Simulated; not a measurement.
# Ba2FeMoO6, r2SCAN: a self-consistent calculation at fixed positions

Program: an electronic-structure code (development build), plane waves with its own PAW datasets. The cell is strained, with displaced atoms. It was generated, and needn't be a real material.

## Input

Lengths are in Å, energies in eV and positions fractional. Keys for the starting density, mixing and convergence are left out.

```yaml
crystal:
  lattice:
    - [-0.060654, 4.100158, 3.912664]
    - [4.070786, -0.068481, 3.920492]
    - [4.112974, 4.150173, -0.110669]
  atoms:
    - { symbol: Ba, position: [0.219512, 0.283949, 0.244048] }
    - { symbol: Ba, position: [0.769926, 0.737037, 0.731974] }
    - { symbol: Fe, position: [0.489942, 0.499123, 0.528277] }
    - { symbol: Mo, position: [0.026732, 0.012157, 0.974296] }
    - { symbol: O, position: [0.786878, 0.229632, 0.212608] }
    - { symbol: O, position: [0.263438, 0.746611, 0.25477] }
    - { symbol: O, position: [0.235167, 0.760765, 0.765037] }
    - { symbol: O, position: [0.791473, 0.252359, 0.724745] }
    - { symbol: O, position: [0.244115, 0.24634, 0.761958] }
    - { symbol: O, position: [0.727482, 0.749358, 0.255777] }
kpoints:
  mp_grid: { grid: [4, 4, 4], shift: [0.5, 0.0, 0.0] }
magnetization:
  spin_polarized: false
scf:
  occupations: { method: fermi_dirac }
  lower_state_search: "off"
hamiltonian:
  pseudopotentials: { kind: paw }
  xc: r2scan
basis:
  ecutwfc: 500
```

## Result

- Free energy: -24801.3188 eV per cell, -2480.1319 eV per atom (its zero depends on the PAW datasets)
- Energy extrapolated to zero smearing: -24801.3127 eV per cell
- Valence electrons: 86
- k-points at the start of the run: 32
- Spin: not polarised

Electrons near each atom are the smooth valence density's integral over a sphere (radii in Å: Ba 1.40, Fe 1.40, Mo 1.40, O 0.95). The spheres may overlap, only waves up to 11 Å⁻¹ are summed, and the values aren't ionic charges.

| Atom | Electrons |
|---|---|
| Ba 1 | 7.40 |
| Ba 2 | 7.39 |
| Fe 3 | 15.81 |
| Mo 4 | 13.47 |
| O 5 | 5.72 |
| O 6 | 5.65 |
| O 7 | 5.74 |
| O 8 | 5.71 |
| O 9 | 5.82 |
| O 10 | 5.66 |

Long-wave Fourier components of the smooth valence density, as its integral over the cell times exp(-iG·r), in electrons:

| h k l | d, Å | Re | Im |
|---|---|---|---|
| 0 0 1 | 4.793 | -2.58 | 3.93 |
| 0 1 0 | 4.725 | -4.05 | -0.59 |
| 1 0 0 | 4.714 | 0.76 | -2.77 |
| 1 1 1 | 4.620 | -2.32 | 0.70 |
| 1 0 1 | 4.158 | 22.3 | -1.22 |
| 0 1 1 | 4.121 | 22.7 | -2.30 |
| 1 1 0 | 3.970 | 21.7 | -4.28 |
| 1 -1 0 | 2.934 | 16.2 | 3.72 |
| 1 1 2 | 2.920 | 15.8 | -2.45 |
| 0 1 -1 | 2.914 | 15.5 | -1.05 |
| 1 0 -1 | 2.896 | 15.3 | -2.09 |
| 2 1 1 | 2.830 | 15.5 | -0.95 |
| 1 2 1 | 2.823 | 15.3 | -4.35 |
| 1 0 2 | 2.518 | -1.24 | 3.90 |

This state isn't known to be the ground state.
